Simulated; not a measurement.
# Cl2MgO4Li2Cr2, PBE: a self-consistent calculation at fixed positions

Program: an electronic-structure code (development build), plane waves with its own PAW datasets. The cell is a stack of two films. It was generated, and needn't be a real material.

## Input

Lengths are in Å, energies in eV and positions fractional. Keys for the starting density, mixing and convergence are left out.

```yaml
crystal:
  lattice:
    - [3.276273, 0.009605, -0.012877]
    - [-0.889099, 5.987127, -0.009414]
    - [-0.029461, -0.016321, 7.391017]
  atoms:
    - { symbol: Cl, position: [0.915427, 0.562192, 0.062621] }
    - { symbol: Cl, position: [0.565092, 0.882598, 0.27259] }
    - { symbol: Mg, position: [0.964289, 0.687987, 0.401004] }
    - { symbol: O, position: [0.987844, 0.375082, 0.625923] }
    - { symbol: O, position: [0.47337, 0.127115, 0.8714] }
    - { symbol: O, position: [0.977822, 0.906547, 0.641171] }
    - { symbol: O, position: [0.497651, 0.665041, 0.879778] }
    - { symbol: Li, position: [0.475081, 0.644167, 0.627276] }
    - { symbol: Li, position: [0.993924, 0.400229, 0.876536] }
    - { symbol: Cr, position: [0.488066, 0.144143, 0.625723], spin: 3.0 }
    - { symbol: Cr, position: [0.973008, 0.894812, 0.86701], spin: -3.0 }
kpoints:
  mp_grid: { grid: [6, 3, 3], shift: [0.0, 0.0, 0.5] }
magnetization:
  spin_polarized: true
scf:
  occupations: { method: fermi_dirac }
hamiltonian:
  pseudopotentials: { kind: paw }
  xc: pbe
basis:
  ecutwfc: 420
```

## Result

- Free energy: -13518.4150 eV per cell, -1228.9468 eV per atom (its zero depends on the PAW datasets)
- Energy extrapolated to zero smearing: -13518.3666 eV per cell
- Valence electrons: 82
- k-points at the start of the run: 28
- Spin: collinear
- Total spin moment of the cell: about 0.4 μB

Electrons near each atom are the smooth valence density's integral over a sphere (radii in Å: Cl 1.28, Mg 1.40, O 0.95, Li 1.40, Cr 1.40). The spheres may overlap, only waves up to 11 Å⁻¹ are summed, and the values aren't ionic charges. The spin moments are the program's own, from other spheres that don't overlap.

| Atom | Electrons | Spin moment, μB |
|---|---|---|
| Cl 1 | 6.51 | 0.03 |
| Cl 2 | 6.36 | 0.00 |
| Mg 3 | 9.40 | 0.00 |
| O 4 | 5.61 | -0.01 |
| O 5 | 5.69 | 0.04 |
| O 6 | 5.84 | -0.03 |
| O 7 | 5.65 | 0.13 |
| Li 8 | 3.47 | 0.00 |
| Li 9 | 4.51 | 0.00 |
| Cr 10 | 13.71 | 2.24 |
| Cr 11 | 14.39 | -1.94 |

Long-wave Fourier components of the smooth valence density, as its integral over the cell times exp(-iG·r), in electrons:

| h k l | d, Å | Re | Im |
|---|---|---|---|
| 0 0 1 | 7.391 | -2.26 | 25.2 |
| 0 1 0 | 5.990 | 10.9 | 12.6 |
| 0 1 -1 | 4.663 | -11.1 | -5.37 |
| 0 1 1 | 4.644 | 8.10 | 16.3 |
| 0 0 2 | 3.695 | -1.04 | 5.34 |
| 1 0 0 | 3.242 | 6.91 | 5.98 |
| 0 1 -2 | 3.151 | 10.5 | -2.58 |
| 0 1 2 | 3.139 | -26.1 | 2.40 |
| 1 -1 0 | 3.040 | -2.24 | -14.9 |
| 0 2 0 | 2.995 | -2.61 | -3.61 |
| 1 0 -1 | 2.978 | -1.76 | 2.17 |
| 1 0 1 | 2.960 | 2.85 | -0.81 |
| 1 -1 -1 | 2.817 | 2.03 | -0.76 |
| 1 -1 1 | 2.806 | 9.99 | 9.08 |

This state isn't known to be the ground state.
